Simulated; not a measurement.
# Ni4W, r2SCAN with spin-orbit coupling: a self-consistent calculation at fixed positions

Program: an electronic-structure code (development build), plane waves with its own PAW datasets. The cell is a crystal's, with a point defect. It was generated, and needn't be a real material.

## Input

Lengths are in Å, energies in eV and positions fractional. Keys for the starting density, mixing and convergence are left out.

```yaml
crystal:
  lattice:
    - [0.031656, 0.003338, 3.486131]
    - [2.94592, -2.89068, 1.765899]
    - [2.816419, 2.792835, -1.714848]
  atoms:
    - { symbol: Ni, position: [0.398953, 0.847427, 0.577787], spin: 2, spin_axis: [0.65177, 0.64631, -0.39684] }
    - { symbol: Ni, position: [0.226683, 0.470649, 0.812818], spin: 2, spin_axis: [0.65177, 0.64631, -0.39684] }
    - { symbol: Ni, position: [0.609993, 0.180472, 0.384564], spin: 2, spin_axis: [0.65177, 0.64631, -0.39684] }
    - { symbol: W, position: [0.774755, 0.641822, 0.251382], spin: 1, spin_axis: [0.65177, 0.64631, -0.39684] }
    - { symbol: Ni, position: [0.009489, 0.995749, 0.995815], spin: 2, spin_axis: [0.65177, 0.64631, -0.39684] }
kpoints:
  mp_grid: { grid: [6, 5, 5], shift: [0.0, 0.5, 0.5] }
magnetization:
  noncollinear: true
  spin_orbit: true
scf:
  occupations: { method: fermi_dirac }
hamiltonian:
  pseudopotentials: { kind: paw_fr }
  xc: r2scan
basis:
  ecutwfc: 500
```

## Result

- Free energy: -33746.9922 eV per cell, -6749.3984 eV per atom (its zero depends on the PAW datasets)
- Energy extrapolated to zero smearing: -33746.9211 eV per cell
- Valence electrons: 86
- k-points at the start of the run: 150
- Spin: spinor wavefunctions, with every site's spin moment under 0.01 μB

Electrons near each atom are the smooth valence density's integral over a sphere (radii in Å: Ni 1.38, W 1.40). The spheres may overlap, only waves up to 11 Å⁻¹ are summed, and the values aren't ionic charges.

| Atom | Electrons |
|---|---|
| Ni 1 | 18.48 |
| Ni 2 | 18.17 |
| Ni 3 | 18.27 |
| W 4 | 12.92 |
| Ni 5 | 18.21 |

Long-wave Fourier components of the smooth valence density, as the integral over the cell of the density times exp(-iG·r), in electrons:

| h k l | d, Å | Re | Im |
|---|---|---|---|
| 0 1 0 | 4.117 | 9.51 | 3.83 |
| 0 0 1 | 3.978 | -3.84 | 1.99 |
| 1 1 0 | 3.006 | 6.62 | 8.39 |
| 1 0 0 | 2.975 | -4.77 | -6.49 |
| 1 1 -1 | 2.968 | 9.50 | 6.26 |
| 1 0 -1 | 2.959 | 2.72 | -8.31 |
| 0 1 1 | 2.880 | -8.16 | -8.87 |
| 0 1 -1 | 2.842 | 2.86 | 6.38 |
| 1 2 0 | 2.102 | 39.9 | -15.1 |
| 1 2 -1 | 2.082 | -14.4 | 1.79 |
| 1 -1 -1 | 2.072 | 44.8 | 4.09 |
| 1 -1 0 | 2.070 | -6.00 | 5.58 |
| 1 1 1 | 2.066 | 7.71 | 4.27 |
| 0 2 0 | 2.058 | 9.27 | 2.25 |

This state isn't known to be the ground state.
